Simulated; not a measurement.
# SrSb2O6, revPBE: a self-consistent calculation at fixed positions

Program: an electronic-structure code (development build), plane waves with its own PAW datasets. The cell is strained, with displaced atoms. It was generated, and needn't be a real material.

## Input

Lengths are in Å, energies in eV and positions fractional. Keys for the starting density, mixing and convergence are left out.

```yaml
crystal:
  lattice:
    - [2.662825, 4.596995, -0.069116]
    - [-2.624839, 4.575064, -0.116342]
    - [0.048064, -0.108973, 5.369828]
  atoms:
    - { symbol: Sr, position: [0.978654, 0.991616, 0.023597] }
    - { symbol: Sb, position: [0.339191, 0.343087, 0.491242] }
    - { symbol: Sb, position: [0.689568, 0.645136, 0.508742] }
    - { symbol: O, position: [0.376861, 0.626909, 0.32293] }
    - { symbol: O, position: [0.015338, 0.382578, 0.283212] }
    - { symbol: O, position: [0.622128, 0.984694, 0.298202] }
    - { symbol: O, position: [0.006639, 0.617059, 0.717714] }
    - { symbol: O, position: [0.628706, 0.369655, 0.709357] }
    - { symbol: O, position: [0.383978, 0.008069, 0.687517] }
kpoints:
  mp_grid: { grid: [4, 4, 4], shift: [0.5, 0.5, 0.5] }
magnetization:
  spin_polarized: false
scf:
  occupations: { method: cold, width: 0.0364 }
  lower_state_search: "off"
hamiltonian:
  pseudopotentials: { kind: paw }
  xc: revpbe
basis:
  ecutwfc: 420
```

## Result

- Free energy: -19943.6553 eV per cell, -2215.9617 eV per atom (its zero depends on the PAW datasets)
- Energy extrapolated to zero smearing: -19943.6553 eV per cell
- Valence electrons: 76
- k-points at the start of the run: 32
- Spin: not polarised

Electrons near each atom are the smooth valence density's integral over a sphere (radii in Å: Sr 1.40, Sb 1.40, O 0.95). The spheres may overlap, only waves up to 11 Å⁻¹ are summed, and the values aren't ionic charges.

| Atom | Electrons |
|---|---|
| Sr 1 | 8.02 |
| Sb 2 | 14.19 |
| Sb 3 | 14.02 |
| O 4 | 5.86 |
| O 5 | 5.80 |
| O 6 | 5.79 |
| O 7 | 5.79 |
| O 8 | 5.78 |
| O 9 | 5.76 |

Long-wave Fourier components of the smooth valence density, as its integral over the cell times exp(-iG·r), in electrons:

| h k l | d, Å | Re | Im |
|---|---|---|---|
| 0 0 1 | 5.366 | -26.7 | -0.81 |
| 1 0 0 | 4.597 | -8.24 | 1.35 |
| 1 1 0 | 4.583 | -9.60 | 2.26 |
| 0 1 0 | 4.562 | -10.9 | 0.03 |
| 1 1 -1 | 3.557 | 14.6 | 0.69 |
| 0 1 -1 | 3.539 | 17.3 | 1.20 |
| 1 0 -1 | 3.499 | 18.3 | 1.77 |
| 1 0 1 | 3.483 | 15.6 | 0.11 |
| 1 1 1 | 3.417 | 15.1 | 0.81 |
| 0 1 1 | 3.416 | 16.9 | -1.12 |
| 0 0 2 | 2.683 | -0.41 | -0.45 |
| 2 1 0 | 2.656 | 8.22 | -0.02 |
| 1 -1 0 | 2.643 | 7.53 | -0.96 |
| 1 2 0 | 2.635 | 7.91 | 0.44 |

This state isn't known to be the ground state.
